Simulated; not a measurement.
# F2O2KBi, r2SCAN: a self-consistent calculation at fixed positions

Program: an electronic-structure code (development build), plane waves with its own PAW datasets. The cell is a known structure type with other elements put in, at an estimated volume, with no exact symmetry. It was generated, and needn't be a real material.

## Input

Lengths are in Å, energies in eV and positions fractional. Keys for the starting density, mixing and convergence are left out.

```yaml
crystal:
  lattice:
    - [1.40187325, -4.1613442, 0.05660697]
    - [-0.02448544, 2.34624785, -3.80614604]
    - [5.79754443, 4.14716852, -0.01910179]
  atoms:
    - { symbol: F, position: [0.336679, 0.692782, 0.075861] }
    - { symbol: F, position: [0.628974, 0.403937, 0.938284] }
    - { symbol: O, position: [0.085658, 0.89293, 0.308025] }
    - { symbol: O, position: [0.919662, 0.111035, 0.688236] }
    - { symbol: K, position: [0.503956, 0.458328, 0.512278] }
    - { symbol: Bi, position: [0.044543, 0.036968, 0.984905] }
kpoints:
  mp_grid: { grid: [5, 5, 3], shift: [0.0, 0.5, 0.0] }
magnetization:
  spin_polarized: false
scf:
  occupations: { method: fermi_dirac, width: 0.1353 }
  lower_state_search: "off"
hamiltonian:
  pseudopotentials: { kind: paw }
  xc: r2scan
basis:
  ecutwfc: 500
```

## Result

- Free energy: -16708.1680 eV per cell, -2784.6947 eV per atom (its zero depends on the PAW datasets)
- Energy extrapolated to zero smearing: -16708.1444 eV per cell
- Valence electrons: 50
- k-points at the start of the run: 38
- Spin: not polarised

Electrons near each atom are the smooth valence density's integral over a sphere (radii in Å: F 0.96, O 0.95, K 1.40, Bi 1.40). The spheres may overlap, only waves up to 11 Å⁻¹ are summed, and the values aren't ionic charges.

| Atom | Electrons |
|---|---|
| F 1 | 6.67 |
| F 2 | 6.69 |
| O 3 | 5.41 |
| O 4 | 5.53 |
| K 5 | 7.83 |
| Bi 6 | 12.59 |

Long-wave Fourier components of the smooth valence density, as its integral over the cell times exp(-iG·r), in electrons:

| h k l | d, Å | Re | Im |
|---|---|---|---|
| 0 0 1 | 6.697 | 12.8 | 1.13 |
| 0 1 0 | 3.778 | 4.01 | -1.62 |
| 1 -1 -1 | 3.767 | 3.93 | -3.62 |
| 1 0 0 | 3.724 | 4.36 | -3.33 |
| 1 -1 0 | 3.617 | 15.5 | -3.24 |
| 0 1 1 | 3.591 | 15.2 | 0.80 |
| 1 0 -1 | 3.514 | 13.0 | -3.40 |
| 0 0 2 | 3.349 | 14.1 | -0.12 |
| 0 1 -1 | 3.054 | -5.12 | 1.94 |
| 1 0 1 | 3.046 | -3.97 | -2.55 |
| 1 -1 -2 | 3.027 | -4.13 | -7.09 |
| 1 -1 1 | 2.807 | -4.04 | 2.69 |
| 0 1 2 | 2.778 | -4.05 | -1.70 |
| 1 0 -2 | 2.727 | -4.36 | -2.99 |

This state isn't known to be the ground state.
